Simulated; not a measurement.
# K2MnSe2O6, PBE +U: a self-consistent calculation at fixed positions

Program: an electronic-structure code (development build), plane waves with its own PAW datasets. The cell is strained, with displaced atoms. It was generated, and needn't be a real material.

## Input

Lengths are in Å, energies in eV and positions fractional. Keys for the starting density, mixing and convergence are left out.

```yaml
crystal:
  lattice:
    - [2.923766, 4.854447, -0.024558]
    - [-2.833575, 4.802375, -0.070824]
    - [0.021206, -3.279966, 6.411877]
  atoms:
    - { symbol: K, position: [0.207073, 0.184941, 0.58185] }
    - { symbol: K, position: [0.79489, 0.837766, 0.439499] }
    - { symbol: Mn, position: [0.011836, 0.019231, 0.009748], spin: 4.5 }
    - { symbol: Se, position: [0.604727, 0.659018, 0.895422] }
    - { symbol: Se, position: [0.385302, 0.357683, 0.114383] }
    - { symbol: O, position: [0.757388, 0.28678, 0.770854] }
    - { symbol: O, position: [0.752387, 0.744805, 0.770296] }
    - { symbol: O, position: [0.297761, 0.75742, 0.782898] }
    - { symbol: O, position: [0.255183, 0.72736, 0.218968] }
    - { symbol: O, position: [0.751466, 0.239429, 0.227678] }
    - { symbol: O, position: [0.254933, 0.222944, 0.21102] }
kpoints:
  mp_grid: { grid: [4, 4, 3], shift: [0.0, 0.5, 0.5] }
magnetization:
  spin_polarized: true
scf:
  occupations: { method: fermi_dirac }
hamiltonian:
  pseudopotentials: { kind: paw }
  xc: pbe
  hubbard:
    sites: [{ species: Mn, l: d, u_eff: 3.05 }]
    projectors: all-electron-ortho-atomic
basis:
  ecutwfc: 420
```

## Result

- Free energy: -21314.8883 eV per cell, -1937.7171 eV per atom (its zero depends on the PAW datasets)
- Energy extrapolated to zero smearing: -21314.8883 eV per cell
- Valence electrons: 101
- k-points at the start of the run: 24
- Spin: collinear
- Total spin moment of the cell: about 5.0 μB

Electrons near each atom are the smooth valence density's integral over a sphere (radii in Å: K 1.40, Mn 1.40, Se 1.40, O 0.95). The spheres may overlap, only waves up to 11 Å⁻¹ are summed, and the values aren't ionic charges. The spin moments are the program's own, from other spheres that don't overlap.

| Atom | Electrons | Spin moment, μB |
|---|---|---|
| K 1 | 7.83 | 0.00 |
| K 2 | 7.83 | 0.00 |
| Mn 3 | 14.11 | 4.00 |
| Se 4 | 17.18 | 0.00 |
| Se 5 | 16.34 | 0.01 |
| O 6 | 5.66 | 0.03 |
| O 7 | 5.70 | 0.02 |
| O 8 | 5.98 | 0.02 |
| O 9 | 5.68 | 0.02 |
| O 10 | 5.67 | 0.03 |
| O 11 | 5.78 | 0.03 |

Eigenvalues of the Hubbard occupation matrices (spin up; spin down):

- Mn 3 3d: 0.98 0.99 0.99 1.00 1.00; 0.02 0.03 0.03 0.08 0.10

Long-wave Fourier components of the smooth valence density, as its integral over the cell times exp(-iG·r), in electrons:

| h k l | d, Å | Re | Im |
|---|---|---|---|
| 0 0 1 | 6.378 | 27.7 | -0.40 |
| 1 0 0 | 4.829 | -5.69 | -1.17 |
| 0 1 0 | 4.723 | 2.70 | -1.00 |
| 1 1 -1 | 4.702 | -2.68 | -1.77 |
| 1 0 -1 | 4.414 | 9.01 | -1.32 |
| 0 1 -1 | 4.407 | 13.7 | 1.02 |
| 1 1 0 | 4.276 | 10.8 | -4.79 |
| 1 0 1 | 3.458 | -20.1 | -3.63 |
| 1 1 -2 | 3.432 | -20.5 | 0.12 |
| 0 1 1 | 3.384 | -20.8 | -1.48 |
| 0 0 2 | 3.189 | -4.56 | -3.45 |
| 0 1 -2 | 3.053 | 38.9 | 1.04 |
| 1 0 -2 | 3.030 | 33.8 | 1.94 |
| 1 1 1 | 2.971 | 35.5 | -5.60 |

This state isn't known to be the ground state.
